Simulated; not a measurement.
# I2CH2, PBE: a self-consistent calculation at fixed positions

Program: an electronic-structure code (development build), plane waves with its own PAW datasets. The cell matches entry 2100678 of the Crystallography Open Database, at 0.985 times its volume per atom.

## Input

Lengths are in Å, energies in eV and positions fractional. Keys for the starting density, mixing and convergence are left out.

```yaml
crystal:
  lattice:
    - [-3.686461, 0.0, 2.384783]
    - [3.686461, 0.0, 2.384783]
    - [0.0, 6.53475, 2.384783]
  atoms:
    - { symbol: I, position: [0.10695, 0.10695, 0.27046] }
    - { symbol: I, position: [0.37741, 0.37741, 0.72954] }
    - { symbol: C, position: [0.99674, 0.99674, 0.0] }
    - { symbol: H, position: [0.76458, 0.98842, 0.0] }
    - { symbol: H, position: [0.98842, 0.76458, 0.0] }
kpoints:
  mp_grid: { grid: [5, 5, 3], shift: [0.5, 0.5, 0.5] }
magnetization:
  spin_polarized: false
scf:
  occupations: { method: fermi_dirac }
  lower_state_search: "off"
hamiltonian:
  pseudopotentials: { kind: paw }
  xc: pbe
basis:
  ecutwfc: 420
```

## Result

- Free energy: -15307.7556 eV per cell, -3061.5511 eV per atom (its zero depends on the PAW datasets)
- Energy extrapolated to zero smearing: -15307.7556 eV per cell
- Valence electrons: 40
- k-points at the start of the run: 24
- Spin: not polarised

Electrons near each atom are the smooth valence density's integral over a sphere (radii in Å: I 1.40, C 1.06, H 0.66). The spheres may overlap, only waves up to 11 Å⁻¹ are summed, and the values aren't ionic charges.

| Atom | Electrons |
|---|---|
| I 1 | 15.13 |
| I 2 | 15.13 |
| C 3 | 4.39 |
| H 4 | 0.99 |
| H 5 | 0.99 |

Long-wave Fourier components of the smooth valence density, as its integral over the cell times exp(-iG·r), in electrons:

| h k l | d, Å | Re | Im |
|---|---|---|---|
| 0 0 1 | 6.535 | 1.44 | 0.00 |
| 0 1 0 | 3.829 | 4.40 | -15.0 |
| 0 1 1 | 3.829 | 4.40 | -15.0 |
| 1 0 0 | 3.829 | 4.40 | -15.0 |
| 1 0 1 | 3.829 | 4.40 | -15.0 |
| 1 -1 0 | 3.687 | 26.4 | 0.00 |
| 0 0 2 | 3.267 | -17.3 | 0.00 |
| 1 -1 1 | 3.211 | 0.12 | 0.00 |
| 1 -1 -1 | 3.211 | 0.12 | 0.00 |
| 0 1 2 | 2.948 | 2.11 | 17.3 |
| 0 1 -1 | 2.948 | 2.12 | 17.3 |
| 1 0 2 | 2.948 | 2.11 | 17.3 |
| 1 0 -1 | 2.948 | 2.12 | 17.3 |
| 1 -1 2 | 2.445 | -13.9 | 0.00 |

This state isn't known to be the ground state.
